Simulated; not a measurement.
# Be4Li4S4, r2SCAN: a self-consistent calculation at fixed positions

Program: an electronic-structure code (development build), plane waves with its own PAW datasets. The cell is a known structure type with other elements put in, at an estimated volume. It was generated, and needn't be a real material.

## Input

Lengths are in Å, energies in eV and positions fractional. Keys for the starting density, mixing and convergence are left out.

```yaml
crystal:
  lattice:
    - [5.149522, 0.0, 0.0]
    - [0.0, 5.399058, 0.0]
    - [1.381013, 0.0, 5.40203]
  atoms:
    - { symbol: Be, position: [0.68802, 0.39152, 0.392] }
    - { symbol: Be, position: [0.81198, 0.89152, 0.108] }
    - { symbol: Be, position: [0.31198, 0.60848, 0.608] }
    - { symbol: Be, position: [0.18802, 0.10848, 0.892] }
    - { symbol: Li, position: [0.23485, 0.54156, 0.08928] }
    - { symbol: Li, position: [0.26515, 0.04156, 0.41072] }
    - { symbol: Li, position: [0.76515, 0.45844, 0.91072] }
    - { symbol: Li, position: [0.73485, 0.95844, 0.58928] }
    - { symbol: S, position: [0.95138, 0.19521, 0.1993] }
    - { symbol: S, position: [0.54862, 0.69521, 0.3007] }
    - { symbol: S, position: [0.04862, 0.80479, 0.8007] }
    - { symbol: S, position: [0.45138, 0.30479, 0.6993] }
kpoints:
  mp_grid: { grid: [4, 4, 4], shift: [0.0, 0.5, 0.0] }
magnetization:
  spin_polarized: false
scf:
  occupations: { method: fermi_dirac, width: 0.0535 }
  lower_state_search: "off"
hamiltonian:
  pseudopotentials: { kind: paw }
  xc: r2scan
basis:
  ecutwfc: 500
```

## Result

- Free energy: -4819.8347 eV per cell, -401.6529 eV per atom (its zero depends on the PAW datasets)
- Energy extrapolated to zero smearing: -4819.8155 eV per cell
- Valence electrons: 44
- k-points at the start of the run: 20
- Spin: not polarised

Electrons near each atom are the smooth valence density's integral over a sphere (radii in Å: Be 1.31, Li 1.40, S 1.32). The spheres may overlap, only waves up to 11 Å⁻¹ are summed, and the values aren't ionic charges.

| Atom | Electrons |
|---|---|
| Be 1 | 3.18 |
| Be 2 | 3.18 |
| Be 3 | 3.18 |
| Be 4 | 3.18 |
| Li 5 | 2.98 |
| Li 6 | 2.98 |
| Li 7 | 2.98 |
| Li 8 | 2.98 |
| S 9 | 5.90 |
| S 10 | 5.90 |
| S 11 | 5.90 |
| S 12 | 5.90 |

Long-wave Fourier components of the smooth valence density, as its integral over the cell times exp(-iG·r), in electrons:

| h k l | d, Å | Re | Im |
|---|---|---|---|
| 1 0 1 | 4.223 | 9.01 | 0.00 |
| 0 1 1 | 3.819 | -2.83 | 0.00 |
| 0 1 -1 | 3.819 | -2.83 | 0.00 |
| 1 1 0 | 3.664 | 4.71 | 0.00 |
| 1 -1 0 | 3.664 | 4.71 | 0.00 |
| 1 1 1 | 3.326 | -8.49 | 0.00 |
| 1 -1 1 | 3.326 | 8.49 | 0.00 |
| 1 0 -1 | 3.282 | 3.89 | 0.00 |
| 1 1 -1 | 2.805 | 9.13 | 0.00 |
| 1 -1 -1 | 2.805 | -9.13 | 0.00 |
| 0 0 2 | 2.701 | -3.63 | 0.00 |
| 0 2 0 | 2.700 | -0.44 | 0.00 |
| 2 0 0 | 2.494 | -1.44 | 0.00 |
| 0 1 2 | 2.416 | -1.63 | 0.00 |

This state isn't known to be the ground state.
